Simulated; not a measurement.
# Ba2Ti2O6, r2SCAN: a self-consistent calculation at fixed positions

Program: an electronic-structure code (development build), plane waves with its own PAW datasets. The cell matches entry 1507756 of the Crystallography Open Database, at 0.994 times its volume per atom.

## Input

Lengths are in Å, energies in eV and positions fractional. Keys for the starting density, mixing and convergence are left out.

```yaml
crystal:
  lattice:
    - [3.99177945, 3.99177945, 0.0]
    - [3.99177945, -3.99177945, 0.0]
    - [0.0, 0.0, 4.00884473]
  atoms:
    - { symbol: Ba, position: [0.0, 0.0, 0.0] }
    - { symbol: Ba, position: [0.5, 0.5, 0.0] }
    - { symbol: Ti, position: [0.0, 0.5, 0.482] }
    - { symbol: Ti, position: [0.5, 0.0, 0.482] }
    - { symbol: O, position: [0.0, 0.5, 0.016] }
    - { symbol: O, position: [0.5, 0.0, 0.016] }
    - { symbol: O, position: [0.25, 0.25, 0.515] }
    - { symbol: O, position: [0.75, 0.75, 0.515] }
    - { symbol: O, position: [0.25, 0.75, 0.515] }
    - { symbol: O, position: [0.75, 0.25, 0.515] }
kpoints:
  mp_grid: { grid: [3, 3, 5], shift: [0.0, 0.0, 0.0] }
magnetization:
  spin_polarized: true
scf:
  occupations: { method: fermi_dirac }
hamiltonian:
  pseudopotentials: { kind: paw }
  xc: r2scan
basis:
  ecutwfc: 500
```

## Result

- Free energy: -20367.6062 eV per cell, -2036.7606 eV per atom (its zero depends on the PAW datasets)
- Energy extrapolated to zero smearing: -20367.6062 eV per cell
- Valence electrons: 80
- k-points at the start of the run: 9
- Spin: collinear, with every site's spin moment under 0.01 μB

Electrons near each atom are the smooth valence density's integral over a sphere (radii in Å: Ba 1.40, Ti 1.40, O 0.95). The spheres may overlap, only waves up to 11 Å⁻¹ are summed, and the values aren't ionic charges.

| Atom | Electrons |
|---|---|
| Ba 1 | 7.44 |
| Ba 2 | 7.44 |
| Ti 3 | 11.73 |
| Ti 4 | 11.73 |
| O 5 | 5.76 |
| O 6 | 5.76 |
| O 7 | 5.75 |
| O 8 | 5.75 |
| O 9 | 5.75 |
| O 10 | 5.75 |

Long-wave Fourier components of the smooth valence density, as its integral over the cell times exp(-iG·r), in electrons:

| h k l | d, Å | Re | Im |
|---|---|---|---|
| 0 0 1 | 4.009 | -16.9 | -1.07 |
| 1 1 0 | 3.992 | -17.0 | 0.00 |
| 1 -1 0 | 3.992 | -17.0 | 0.00 |
| 1 1 1 | 2.829 | 10.9 | 2.47 |
| 1 1 -1 | 2.829 | 10.9 | -2.47 |
| 1 -1 1 | 2.829 | 10.9 | 2.47 |
| 1 -1 -1 | 2.829 | 10.9 | -2.47 |
| 0 2 0 | 2.823 | 10.9 | 0.00 |
| 2 0 0 | 2.823 | 10.9 | 0.00 |
| 0 2 1 | 2.308 | 14.2 | -3.43 |
| 0 2 -1 | 2.308 | 14.2 | 3.43 |
| 2 0 1 | 2.308 | 14.2 | -3.43 |
| 2 0 -1 | 2.308 | 14.2 | 3.43 |
| 0 0 2 | 2.004 | 29.2 | -1.45 |

This state isn't known to be the ground state.
